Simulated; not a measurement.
# F6CdPt, PBE: a self-consistent calculation at fixed positions

Program: an electronic-structure code (development build), plane waves with its own PAW datasets. The cell is strained, with displaced atoms. It was generated, and needn't be a real material.

## Input

Lengths are in Å, energies in eV and positions fractional. Keys for the starting density, mixing and convergence are left out.

```yaml
crystal:
  lattice:
    - [5.276096, -0.004784, -0.017668]
    - [-2.642191, 4.539285, -0.007579]
    - [-2.656256, 1.496639, 5.043457]
  atoms:
    - { symbol: F, position: [0.25501, 0.046948, 0.757037] }
    - { symbol: F, position: [0.896092, 0.299609, 0.752155] }
    - { symbol: F, position: [0.596312, 0.694845, 0.810992] }
    - { symbol: F, position: [0.725927, 0.895926, 0.187398] }
    - { symbol: F, position: [0.008414, 0.575022, 0.240431] }
    - { symbol: F, position: [0.340759, 0.244299, 0.211245] }
    - { symbol: Cd, position: [0.508232, 0.551945, 0.508641] }
    - { symbol: Pt, position: [0.992237, 0.994943, 0.018882] }
kpoints:
  mp_grid: { grid: [4, 4, 4], shift: [0.5, 0.5, 0.0] }
magnetization:
  spin_polarized: false
scf:
  occupations: { method: fermi_dirac }
  lower_state_search: "off"
hamiltonian:
  pseudopotentials: { kind: paw }
  xc: pbe
basis:
  ecutwfc: 420
```

## Result

- Free energy: -25622.1439 eV per cell, -3202.7680 eV per atom (its zero depends on the PAW datasets)
- Energy extrapolated to zero smearing: -25622.1435 eV per cell
- Valence electrons: 80
- k-points at the start of the run: 32
- Spin: not polarised

Electrons near each atom are the smooth valence density's integral over a sphere (radii in Å: F 0.96, Cd 1.40, Pt 1.40). The spheres may overlap, only waves up to 11 Å⁻¹ are summed, and the values aren't ionic charges.

| Atom | Electrons |
|---|---|
| F 1 | 6.58 |
| F 2 | 6.81 |
| F 3 | 6.69 |
| F 4 | 6.77 |
| F 5 | 6.66 |
| F 6 | 6.74 |
| Cd 7 | 18.52 |
| Pt 8 | 17.80 |

Long-wave Fourier components of the smooth valence density, as the integral over the cell of the density times exp(-iG·r), in electrons:

| h k l | d, Å | Re | Im |
|---|---|---|---|
| 0 0 1 | 5.040 | 4.76 | -0.48 |
| 1 -1 -1 | 4.372 | 3.98 | -0.36 |
| 0 1 0 | 4.354 | -0.13 | 4.06 |
| 1 0 0 | 4.352 | -0.92 | 3.08 |
| 1 0 -1 | 3.919 | 25.9 | 6.40 |
| 1 -1 0 | 3.904 | 31.3 | 4.82 |
| 0 1 1 | 3.878 | 30.3 | -1.84 |
| 1 -1 -2 | 2.914 | 21.3 | 9.24 |
| 0 1 -1 | 2.914 | 21.5 | -2.61 |
| 1 0 1 | 2.896 | 20.4 | -2.07 |
| 2 -1 -1 | 2.638 | 16.3 | 6.13 |
| 1 -2 -1 | 2.626 | -1.01 | 16.2 |
| 1 1 0 | 2.622 | 7.19 | -9.53 |
| 1 0 -2 | 2.531 | -6.01 | 3.73 |

This state isn't known to be the ground state.
